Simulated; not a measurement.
# Mo2Cd2O8, PBE: a self-consistent calculation at fixed positions

Program: an electronic-structure code (development build), plane waves with its own PAW datasets. The cell is strained, with displaced atoms. It was generated, and needn't be a real material.

## Input

Lengths are in Å, energies in eV and positions fractional. Keys for the starting density, mixing and convergence are left out.

```yaml
crystal:
  lattice:
    - [0.022081, 5.173502, 1.4e-05]
    - [5.149272, 0.022081, 0.004884]
    - [2.580374, 2.597777, -5.615889]
  atoms:
    - { symbol: Mo, position: [0.372371, 0.107305, 0.755389] }
    - { symbol: Mo, position: [0.606723, 0.898753, 0.255168] }
    - { symbol: Cd, position: [0.872156, 0.636043, 0.744749] }
    - { symbol: Cd, position: [0.092236, 0.36764, 0.271884] }
    - { symbol: O, position: [0.146155, 0.276163, 0.906816] }
    - { symbol: O, position: [0.776651, 0.938315, 0.423148] }
    - { symbol: O, position: [0.447537, 0.803618, 0.916434] }
    - { symbol: O, position: [0.307242, 0.634575, 0.422532] }
    - { symbol: O, position: [0.841631, 0.719432, 0.081611] }
    - { symbol: O, position: [0.212726, 0.048768, 0.595208] }
    - { symbol: O, position: [0.545341, 0.207052, 0.087726] }
    - { symbol: O, position: [0.693922, 0.341979, 0.575611] }
kpoints:
  mp_grid: { grid: [4, 4, 3], shift: [0.0, 0.5, 0.0] }
magnetization:
  spin_polarized: false
scf:
  occupations: { method: fermi_dirac, width: 0.015 }
  lower_state_search: "off"
hamiltonian:
  pseudopotentials: { kind: paw }
  xc: pbe
basis:
  ecutwfc: 420
```

## Result

- Free energy: -30959.8177 eV per cell, -2579.9848 eV per atom (its zero depends on the PAW datasets)
- Energy extrapolated to zero smearing: -30959.8177 eV per cell
- Valence electrons: 116
- k-points at the start of the run: 24
- Spin: not polarised

Electrons near each atom are the smooth valence density's integral over a sphere (radii in Å: Mo 1.40, Cd 1.40, O 0.95). The spheres may overlap, only waves up to 11 Å⁻¹ are summed, and the values aren't ionic charges.

| Atom | Electrons |
|---|---|
| Mo 1 | 15.35 |
| Mo 2 | 14.78 |
| Cd 3 | 18.49 |
| Cd 4 | 18.50 |
| O 5 | 5.82 |
| O 6 | 5.80 |
| O 7 | 5.88 |
| O 8 | 5.78 |
| O 9 | 5.69 |
| O 10 | 5.85 |
| O 11 | 5.87 |
| O 12 | 5.80 |

Long-wave Fourier components of the smooth valence density, as its integral over the cell times exp(-iG·r), in electrons:

| h k l | d, Å | Re | Im |
|---|---|---|---|
| 0 0 1 | 5.618 | -3.30 | 0.89 |
| 1 0 1 | 4.699 | -4.19 | -0.38 |
| 1 0 0 | 4.699 | 4.34 | 1.95 |
| 0 1 0 | 4.684 | -0.68 | -0.24 |
| 0 1 1 | 4.678 | -5.67 | 2.07 |
| 1 1 1 | 3.665 | -1.75 | -1.13 |
| 1 -1 0 | 3.634 | -2.99 | -0.19 |
| 1 1 0 | 3.072 | -42.9 | -3.36 |
| 1 1 2 | 3.068 | 44.5 | -0.19 |
| 1 -1 1 | 3.053 | 43.6 | 1.94 |
| 1 -1 -1 | 3.050 | -40.5 | -7.05 |
| 1 0 2 | 3.034 | -0.87 | 1.48 |
| 1 0 -1 | 3.034 | -2.57 | 0.57 |
| 0 1 -1 | 3.032 | 5.77 | -0.02 |

This state isn't known to be the ground state.
